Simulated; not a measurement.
# Mo2Br8O2, a composed functional: a self-consistent calculation at fixed positions

Program: an electronic-structure code (development build), plane waves with its own PAW datasets. The cell is a crystal's, with a point defect. It was generated, and needn't be a real material.

## Input

Lengths are in Å, energies in eV and positions fractional. Keys for the starting density, mixing and convergence are left out.

```yaml
crystal:
  lattice:
    - [6.577192, 0.0098, -0.000978]
    - [-0.363015, 7.660496, -0.018106]
    - [-2.199521, -1.895074, 6.904367]
  atoms:
    - { symbol: Mo, position: [0.093589, 0.248606, 0.184232] }
    - { symbol: Br, position: [0.938494, 0.749595, 0.820694] }
    - { symbol: Br, position: [0.842781, 0.10069, 0.34295] }
    - { symbol: Mo, position: [0.14623, 0.906539, 0.661588] }
    - { symbol: Br, position: [0.853164, 0.143423, 0.871754] }
    - { symbol: Br, position: [0.172727, 0.84247, 0.128804] }
    - { symbol: Br, position: [0.364435, 0.286796, 0.467203] }
    - { symbol: Br, position: [0.634345, 0.710873, 0.498337] }
    - { symbol: Br, position: [0.338287, 0.292648, 0.038235] }
    - { symbol: Br, position: [0.63656, 0.680615, 0.926548] }
    - { symbol: O, position: [0.002446, 0.510233, 0.259835] }
    - { symbol: O, position: [0.007836, 0.51928, 0.754264] }
kpoints:
  mp_grid: { grid: [3, 3, 3], shift: [0.0, 0.5, 0.0] }
magnetization:
  spin_polarized: false
scf:
  occupations: { method: fermi_dirac }
  lower_state_search: "off"
hamiltonian:
  pseudopotentials: { kind: paw }
  xc:
    exchange: { pbe: { weight: 1.0, kappa: 1.063, mu: 0.1496 } }
    correlation: pbesol
basis:
  ecutwfc: 420
```

## Result

- Free energy: -32974.1222 eV per cell, -2747.8435 eV per atom (its zero depends on the PAW datasets)
- Energy extrapolated to zero smearing: -32973.8715 eV per cell
- Valence electrons: 96
- k-points at the start of the run: 14
- Spin: not polarised

Electrons near each atom are the smooth valence density's integral over a sphere (radii in Å: Mo 1.40, Br 1.40, O 0.95). The spheres may overlap, only waves up to 11 Å⁻¹ are summed, and the values aren't ionic charges.

| Atom | Electrons |
|---|---|
| Mo 1 | 12.84 |
| Br 2 | 6.60 |
| Br 3 | 5.98 |
| Mo 4 | 12.10 |
| Br 5 | 6.17 |
| Br 6 | 6.09 |
| Br 7 | 6.18 |
| Br 8 | 5.96 |
| Br 9 | 6.21 |
| Br 10 | 6.05 |
| O 11 | 5.32 |
| O 12 | 5.44 |

Long-wave Fourier components of the smooth valence density, as its integral over the cell times exp(-iG·r), in electrons:

| h k l | d, Å | Re | Im |
|---|---|---|---|
| 0 1 0 | 7.384 | 3.62 | -2.17 |
| 0 0 1 | 6.899 | 4.93 | -0.72 |
| 1 0 0 | 6.236 | 28.3 | -10.2 |
| 0 1 -1 | 5.884 | 18.2 | -8.58 |
| 1 0 -1 | 5.583 | 11.5 | -0.09 |
| 1 -1 0 | 5.091 | 12.8 | -1.29 |
| 1 1 -1 | 4.692 | 1.41 | -10.6 |
| 1 1 0 | 4.494 | -4.96 | -6.26 |
| 0 1 1 | 4.481 | -22.5 | -0.21 |
| 1 -1 -1 | 4.248 | -15.3 | 6.68 |
| 1 0 1 | 4.037 | -0.34 | -0.98 |
| 1 -1 1 | 3.960 | 16.2 | 2.42 |
| 0 2 0 | 3.692 | -13.3 | 1.51 |
| 0 2 -1 | 3.690 | -5.66 | -11.1 |

This state isn't known to be the ground state.
